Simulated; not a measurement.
# Ca2Sn6, r2SCAN: a self-consistent calculation at fixed positions

Program: an electronic-structure code (development build), plane waves with its own PAW datasets. The cell is a slab in vacuum. It was generated, and needn't be a real material.

## Input

Lengths are in Å, energies in eV and positions fractional. Keys for the starting density, mixing and convergence are left out.

```yaml
crystal:
  lattice:
    - [6.929834, 0.0, 0.0]
    - [-0.168413, -4.782021, 0.0]
    - [0.0, 0.0, 22.79408582]
  atoms:
    - { symbol: Ca, position: [0.353889, 0.088628, 0.45785345] }
    - { symbol: Ca, position: [0.862886, 0.056451, 0.5915837] }
    - { symbol: Sn, position: [0.673371, 0.389553, 0.37290375] }
    - { symbol: Sn, position: [0.128885, 0.501872, 0.52834426] }
    - { symbol: Sn, position: [0.867371, 0.053874, 0.46191424] }
    - { symbol: Sn, position: [0.28902, 0.052978, 0.62709625] }
    - { symbol: Sn, position: [0.100392, 0.571149, 0.39677128] }
    - { symbol: Sn, position: [0.669067, 0.450855, 0.52455975] }
kpoints:
  mp_grid: { grid: [3, 4, 1], shift: [0.5, 0.5, 0.0] }
magnetization:
  spin_polarized: false
scf:
  occupations: { method: fermi_dirac }
  lower_state_search: "off"
hamiltonian:
  pseudopotentials: { kind: paw }
  xc: r2scan
efield:
  axis: 3
  dipole_correction: true
  amplitude: -0.175
basis:
  ecutwfc: 500
```

## Result

- Free energy: -39873.6246 eV per cell, -4984.2031 eV per atom (its zero depends on the PAW datasets)
- Energy extrapolated to zero smearing: -39873.5360 eV per cell
- Valence electrons: 104
- k-points at the start of the run: 6
- Spin: not polarised

Electrons near each atom are the smooth valence density's integral over a sphere (radii in Å: Ca 1.40, Sn 1.40). The spheres may overlap, only waves up to 11 Å⁻¹ are summed, and the values aren't ionic charges.

| Atom | Electrons |
|---|---|
| Ca 1 | 8.42 |
| Ca 2 | 8.50 |
| Sn 3 | 12.10 |
| Sn 4 | 12.23 |
| Sn 5 | 12.31 |
| Sn 6 | 12.05 |
| Sn 7 | 12.14 |
| Sn 8 | 12.28 |

Long-wave Fourier components of the smooth valence density, as its integral over the cell times exp(-iG·r), in electrons:

| h k l | d, Å | Re | Im |
|---|---|---|---|
| 0 0 1 | 22.794 | -88.9 | -4.24 |
| 0 0 2 | 11.397 | 52.1 | 6.40 |
| 0 0 3 | 7.598 | -13.5 | -5.48 |
| 1 0 0 | 6.926 | 12.4 | 2.23 |
| 1 0 1 | 6.626 | -3.08 | -4.13 |
| 1 0 -1 | 6.626 | -20.8 | -1.92 |
| 1 0 2 | 5.918 | -0.35 | 6.64 |
| 1 0 -2 | 5.918 | 20.4 | 2.92 |
| 0 0 4 | 5.699 | -9.56 | 2.07 |
| 1 0 3 | 5.118 | -2.91 | -8.08 |
| 1 0 -3 | 5.118 | -9.12 | -4.21 |
| 0 1 0 | 4.782 | -5.64 | -19.3 |
| 0 1 1 | 4.680 | 5.98 | 31.7 |
| 0 1 -1 | 4.680 | 5.06 | 0.79 |

This state isn't known to be the ground state.
